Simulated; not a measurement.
# Nd2O6Cr2, a composed functional: a self-consistent calculation at fixed positions

Program: an electronic-structure code (development build), plane waves with its own PAW datasets. The cell is a known structure type with other elements put in, at an estimated volume. It was generated, and needn't be a real material.

## Input

Lengths are in Å, energies in eV and positions fractional. Keys for the starting density, mixing and convergence are left out.

```yaml
crystal:
  lattice:
    - [2.72737423, 1.57464592, 4.38828243]
    - [-2.72737423, 1.57464592, 4.38828243]
    - [0.0, -3.14930191, 4.38828243]
  atoms:
    - { symbol: Nd, position: [0.75, 0.75, 0.75] }
    - { symbol: Nd, position: [0.25, 0.25, 0.25] }
    - { symbol: O, position: [0.8067, 0.6933, 0.25] }
    - { symbol: O, position: [0.25, 0.8067, 0.6933] }
    - { symbol: O, position: [0.6933, 0.25, 0.8067] }
    - { symbol: O, position: [0.1933, 0.3067, 0.75] }
    - { symbol: O, position: [0.75, 0.1933, 0.3067] }
    - { symbol: O, position: [0.3067, 0.75, 0.1933] }
    - { symbol: Cr, position: [0.0, 0.0, 0.0] }
    - { symbol: Cr, position: [0.5, 0.5, 0.5] }
kpoints:
  mp_grid: { grid: [4, 4, 4], shift: [0.5, 0.5, 0.5] }
magnetization:
  spin_polarized: false
scf:
  occupations: { method: fermi_dirac }
  lower_state_search: "off"
hamiltonian:
  pseudopotentials: { kind: paw }
  xc: { exchange: b88, correlation: lda }
basis:
  ecutwfc: 420
```

## Result

- Free energy: -25137.1772 eV per cell, -2513.7177 eV per atom (its zero depends on the PAW datasets)
- Energy extrapolated to zero smearing: -25136.5505 eV per cell
- Valence electrons: 92
- k-points at the start of the run: 10
- Spin: not polarised

Electrons near each atom are the smooth valence density's integral over a sphere (radii in Å: Nd 1.40, O 0.95, Cr 1.40). The spheres may overlap, only waves up to 11 Å⁻¹ are summed, and the values aren't ionic charges.

| Atom | Electrons |
|---|---|
| Nd 1 | 11.52 |
| Nd 2 | 11.52 |
| O 3 | 5.77 |
| O 4 | 5.77 |
| O 5 | 5.77 |
| O 6 | 5.77 |
| O 7 | 5.77 |
| O 8 | 5.77 |
| Cr 9 | 14.53 |
| Cr 10 | 14.53 |

Long-wave Fourier components of the smooth valence density, as the integral over the cell of the density times exp(-iG·r), in electrons:

| h k l | d, Å | Re | Im |
|---|---|---|---|
| 0 1 1 | 3.838 | 13.2 | 0.00 |
| 1 0 1 | 3.838 | 13.2 | 0.00 |
| 1 1 0 | 3.838 | 13.2 | 0.00 |
| 1 0 -1 | 2.727 | 19.6 | 0.00 |
| 1 -1 0 | 2.727 | 19.6 | 0.00 |
| 0 1 -1 | 2.727 | 19.6 | 0.00 |
| 1 1 2 | 2.700 | 21.5 | 0.00 |
| 1 2 1 | 2.700 | 21.5 | 0.00 |
| 2 1 1 | 2.700 | 21.5 | 0.00 |
| 0 1 2 | 2.316 | 9.97 | 0.00 |
| 0 2 1 | 2.316 | -9.97 | 0.00 |
| 1 0 2 | 2.316 | -9.97 | 0.00 |
| 2 0 1 | 2.316 | 9.97 | 0.00 |
| 2 1 0 | 2.316 | -9.97 | 0.00 |

This state isn't known to be the ground state. Spin polarisation was switched off, and a magnetic state may lie much lower.
